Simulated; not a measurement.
# Sn4Yb2I2, PBE: a self-consistent calculation at fixed positions

Program: an electronic-structure code (development build), plane waves with its own PAW datasets. The cell is a known structure type with other elements put in, then strained and with its atoms displaced. It was generated, and needn't be a real material.

## Input

Lengths are in Å, energies in eV and positions fractional. Keys for the starting density, mixing and convergence are left out.

```yaml
crystal:
  lattice:
    - [4.7412, 0.026741, 0.15057]
    - [2.337095, -5.891064, 0.051278]
    - [-0.251312, -0.03198, -8.058778]
  atoms:
    - { symbol: Sn, position: [0.126366, 0.728502, 0.948916] }
    - { symbol: Sn, position: [0.868406, 0.303121, 0.460945] }
    - { symbol: Sn, position: [0.868977, 0.302126, 0.073857] }
    - { symbol: Sn, position: [0.157615, 0.729878, 0.547434] }
    - { symbol: Yb, position: [0.431186, 0.125882, 0.734699] }
    - { symbol: Yb, position: [0.567691, 0.813783, 0.25568] }
    - { symbol: I, position: [0.696902, 0.603303, 0.724409] }
    - { symbol: I, position: [0.283248, 0.409765, 0.22445] }
kpoints:
  mp_grid: { grid: [4, 3, 3], shift: [0.0, 0.0, 0.5] }
magnetization:
  spin_polarized: false
scf:
  occupations: { method: gaussian, width: 0.0491 }
  lower_state_search: "off"
hamiltonian:
  pseudopotentials: { kind: paw }
  xc: pbe
basis:
  ecutwfc: 420
```

## Result

- Free energy: -66709.4352 eV per cell, -8338.6794 eV per atom (its zero depends on the PAW datasets)
- Energy extrapolated to zero smearing: -66709.4311 eV per cell
- Valence electrons: 138
- k-points at the start of the run: 19
- Spin: not polarised

Electrons near each atom are the smooth valence density's integral over a sphere (radii in Å: Sn 1.40, Yb 1.40, I 1.40). The spheres may overlap, only waves up to 11 Å⁻¹ are summed, and the values aren't ionic charges.

| Atom | Electrons |
|---|---|
| Sn 1 | 12.23 |
| Sn 2 | 12.29 |
| Sn 3 | 12.35 |
| Sn 4 | 12.30 |
| Yb 5 | 21.97 |
| Yb 6 | 21.99 |
| I 7 | 15.24 |
| I 8 | 15.28 |

Long-wave Fourier components of the smooth valence density, as its integral over the cell times exp(-iG·r), in electrons:

| h k l | d, Å | Re | Im |
|---|---|---|---|
| 0 0 1 | 8.047 | -4.03 | -1.13 |
| 0 1 0 | 5.904 | -11.4 | 6.56 |
| 0 1 1 | 4.777 | 2.24 | 7.47 |
| 0 1 -1 | 4.743 | -5.26 | -9.47 |
| 1 0 0 | 4.411 | -14.9 | -1.40 |
| 1 1 0 | 4.378 | -16.6 | -10.0 |
| 0 0 2 | 4.023 | -29.5 | -13.0 |
| 1 0 -1 | 3.972 | 1.27 | -0.42 |
| 1 1 -1 | 3.938 | 7.29 | 7.81 |
| 1 0 1 | 3.772 | 5.47 | -4.62 |
| 1 1 1 | 3.759 | -6.52 | 2.92 |
| 0 1 2 | 3.336 | -14.3 | 1.91 |
| 0 1 -2 | 3.313 | -1.49 | -7.25 |
| 1 0 -2 | 3.068 | 52.2 | -3.73 |

This state isn't known to be the ground state.
